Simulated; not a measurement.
# Pb2I4, r2SCAN: a self-consistent calculation at fixed positions

Program: an electronic-structure code (development build), plane waves with its own PAW datasets. The cell is strained, with displaced atoms. It was generated, and needn't be a real material.

## Input

Lengths are in Å, energies in eV and positions fractional. Keys for the starting density, mixing and convergence are left out.

```yaml
crystal:
  lattice:
    - [4.673716, 0.012237, -0.04956]
    - [-2.32626, 3.958337, 0.08749]
    - [-2.485126, 1.537159, 13.968519]
  atoms:
    - { symbol: Pb, position: [0.022888, 0.018654, 0.003873] }
    - { symbol: Pb, position: [0.487426, 0.499464, 0.501737] }
    - { symbol: I, position: [0.127821, 0.868055, 0.376691] }
    - { symbol: I, position: [0.849208, 0.096525, 0.629754] }
    - { symbol: I, position: [0.267379, 0.684154, 0.867075] }
    - { symbol: I, position: [0.672008, 0.268382, 0.124782] }
kpoints:
  mp_grid: { grid: [5, 5, 2], shift: [0.0, 0.0, 0.0] }
magnetization:
  spin_polarized: false
scf:
  occupations: { method: cold, width: 0.0156 }
  lower_state_search: "off"
hamiltonian:
  pseudopotentials: { kind: paw }
  xc: r2scan
basis:
  ecutwfc: 500
```

## Result

- Free energy: -53958.1806 eV per cell, -8993.0301 eV per atom (its zero depends on the PAW datasets)
- Energy extrapolated to zero smearing: -53958.1806 eV per cell
- Valence electrons: 96
- k-points at the start of the run: 26
- Spin: not polarised

Electrons near each atom are the smooth valence density's integral over a sphere (radii in Å: Pb 1.40, I 1.40). The spheres may overlap, only waves up to 11 Å⁻¹ are summed, and the values aren't ionic charges.

| Atom | Electrons |
|---|---|
| Pb 1 | 11.85 |
| Pb 2 | 11.84 |
| I 3 | 15.10 |
| I 4 | 15.09 |
| I 5 | 15.08 |
| I 6 | 15.11 |

Long-wave Fourier components of the smooth valence density, as the integral over the cell of the density times exp(-iG·r), in electrons:

| h k l | d, Å | Re | Im |
|---|---|---|---|
| 0 0 1 | 13.915 | -0.35 | 0.89 |
| 0 0 2 | 6.958 | 22.0 | -0.86 |
| 0 0 3 | 4.638 | -0.79 | -3.11 |
| 1 0 0 | 4.016 | 8.61 | -2.29 |
| 1 -1 -1 | 4.010 | 13.3 | -1.24 |
| 1 0 -1 | 3.964 | -0.81 | -3.67 |
| 0 1 0 | 3.933 | 12.0 | 0.01 |
| 1 -1 0 | 3.918 | -2.77 | -0.40 |
| 0 1 1 | 3.916 | -4.23 | -5.24 |
| 1 -1 -2 | 3.792 | 7.86 | 0.93 |
| 1 0 1 | 3.761 | 5.43 | 0.42 |
| 0 1 -1 | 3.666 | 6.46 | -2.22 |
| 1 0 -2 | 3.637 | -40.0 | -6.84 |
| 0 1 2 | 3.625 | -37.6 | -6.84 |

This state isn't known to be the ground state.
